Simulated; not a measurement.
# Ag4In2La2, r2SCAN: a self-consistent calculation at fixed positions

Program: an electronic-structure code (development build), plane waves with its own PAW datasets. The cell is disordered. It was generated, and needn't be a real material.

## Input

Lengths are in Å, energies in eV and positions fractional. Keys for the starting density, mixing and convergence are left out.

```yaml
crystal:
  lattice:
    - [5.916715, 0.750946, 0.028571]
    - [-0.516108, 5.770682, -0.740978]
    - [-1.039948, -0.442171, 5.821774]
  atoms:
    - { symbol: Ag, position: [0.395986, 0.041698, 0.135198] }
    - { symbol: Ag, position: [0.614866, 0.511149, 0.278841] }
    - { symbol: Ag, position: [0.157436, 0.223751, 0.765261] }
    - { symbol: Ag, position: [0.709117, 0.056158, 0.742344] }
    - { symbol: In, position: [0.837183, 0.581155, 0.750271] }
    - { symbol: In, position: [0.056001, 0.437167, 0.185914] }
    - { symbol: La, position: [0.918817, 0.959521, 0.279582] }
    - { symbol: La, position: [0.318103, 0.691765, 0.661575] }
kpoints:
  mp_grid: { grid: [3, 3, 3], shift: [0.5, 0.5, 0.5] }
magnetization:
  spin_polarized: false
scf:
  occupations: { method: fermi_dirac }
  lower_state_search: "off"
hamiltonian:
  pseudopotentials: { kind: paw }
  xc: r2scan
basis:
  ecutwfc: 500
```

## Result

- Free energy: -54168.7759 eV per cell, -6771.0970 eV per atom (its zero depends on the PAW datasets)
- Energy extrapolated to zero smearing: -54168.6966 eV per cell
- Valence electrons: 124
- k-points at the start of the run: 14
- Spin: not polarised

Electrons near each atom are the smooth valence density's integral over a sphere (radii in Å: Ag 1.40, In 1.40, La 1.40). The spheres may overlap, only waves up to 11 Å⁻¹ are summed, and the values aren't ionic charges.

| Atom | Electrons |
|---|---|
| Ag 1 | 18.06 |
| Ag 2 | 18.04 |
| Ag 3 | 18.18 |
| Ag 4 | 18.03 |
| In 5 | 11.59 |
| In 6 | 11.63 |
| La 7 | 8.23 |
| La 8 | 8.25 |

Long-wave Fourier components of the smooth valence density, as the integral over the cell of the density times exp(-iG·r), in electrons:

| h k l | d, Å | Re | Im |
|---|---|---|---|
| 1 0 0 | 5.868 | -1.36 | 5.32 |
| 0 1 0 | 5.743 | 3.19 | -15.0 |
| 0 0 1 | 5.740 | 7.49 | 4.18 |
| 1 0 -1 | 4.518 | 1.43 | -22.9 |
| 0 1 -1 | 4.481 | 2.01 | -21.8 |
| 1 1 0 | 4.112 | -20.5 | -13.0 |
| 1 -1 0 | 4.097 | 2.25 | 0.17 |
| 1 1 -1 | 3.829 | -8.18 | 3.90 |
| 1 0 1 | 3.786 | -3.92 | 5.44 |
| 0 1 1 | 3.739 | 15.2 | 4.68 |
| 1 -1 1 | 3.344 | -28.4 | -7.17 |
| 1 -1 -1 | 3.326 | 13.6 | -3.73 |
| 1 1 1 | 3.005 | -26.0 | -10.6 |
| 2 0 0 | 2.934 | -9.06 | -10.1 |

This state isn't known to be the ground state.
